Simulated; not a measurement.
# SeH2Er2, r2SCAN +U: a self-consistent calculation at fixed positions

Program: an electronic-structure code (development build), plane waves with its own PAW datasets. The cell is a known structure type with other elements put in, at an estimated volume. It was generated, and needn't be a real material.

## Input

Lengths are in Å, energies in eV and positions fractional. Keys for the starting density, mixing and convergence are left out.

```yaml
crystal:
  lattice:
    - [1.88388881, 3.26299026, 0.0]
    - [-1.88388881, 3.26299026, 0.0]
    - [0.0, 0.0, 6.70906888]
  atoms:
    - { symbol: Se, position: [0.0, 0.0, 0.0] }
    - { symbol: H, position: [0.3333, 0.3334, 0.62] }
    - { symbol: H, position: [0.6667, 0.6666, 0.38] }
    - { symbol: Er, position: [0.3333, 0.3334, 0.29], spin: 3.0 }
    - { symbol: Er, position: [0.6667, 0.6666, 0.71], spin: -3.0 }
kpoints:
  mp_grid: { grid: [6, 6, 3], shift: [0.0, 0.0, 0.0] }
magnetization:
  spin_polarized: true
scf:
  occupations: { method: tetrahedron }
hamiltonian:
  pseudopotentials: { kind: paw }
  xc: r2scan
  hubbard:
    projectors: all-electron-ortho-atomic
    sites: [{ species: Er, l: f, u_eff: 4.12 }]
basis:
  ecutwfc: 500
```

## Result

- Free energy: -29715.3057 eV per cell, -5943.0611 eV per atom (its zero depends on the PAW datasets)
- Valence electrons: 62
- k-points at the start of the run: 56 (the crystal's symmetry wasn't imposed)
- Spin: collinear
- Total spin moment of the cell: about 0.0 μB

Electrons near each atom are the smooth valence density's integral over a sphere (radii in Å: Se 1.40, H 0.66, Er 1.40). The spheres may overlap, only waves up to 11 Å⁻¹ are summed, and the values aren't ionic charges. The spin moments are the program's own, from other spheres that don't overlap.

| Atom | Electrons | Spin moment, μB |
|---|---|---|
| Se 1 | 15.28 | 0.00 |
| H 2 | 0.70 | 0.00 |
| H 3 | 0.70 | 0.00 |
| Er 4 | 19.80 | 3.01 |
| Er 5 | 19.80 | -3.01 |

Long-wave Fourier components of the smooth valence density, as its integral over the cell times exp(-iG·r), in electrons:

| h k l | d, Å | Re | Im |
|---|---|---|---|
| 0 0 1 | 6.709 | 3.41 | 0.00 |
| 0 0 2 | 3.354 | -14.9 | 0.00 |
| 0 1 0 | 3.263 | -4.26 | 0.00 |
| 1 0 0 | 3.263 | -4.25 | 0.00 |
| 1 1 0 | 3.263 | -4.25 | 0.00 |
| 0 1 1 | 2.934 | -8.08 | 0.00 |
| 0 1 -1 | 2.934 | 37.6 | 0.00 |
| 1 0 1 | 2.934 | -8.09 | 0.00 |
| 1 0 -1 | 2.934 | 37.6 | 0.00 |
| 1 1 1 | 2.934 | 37.6 | 0.00 |
| 1 1 -1 | 2.934 | -8.09 | 0.00 |
| 0 1 2 | 2.339 | 28.3 | 0.00 |
| 0 1 -2 | 2.339 | 10.6 | 0.00 |
| 1 0 2 | 2.339 | 28.3 | 0.00 |

This state isn't known to be the ground state. An open f shell has many self-consistent states, and a run often ends in a higher one.
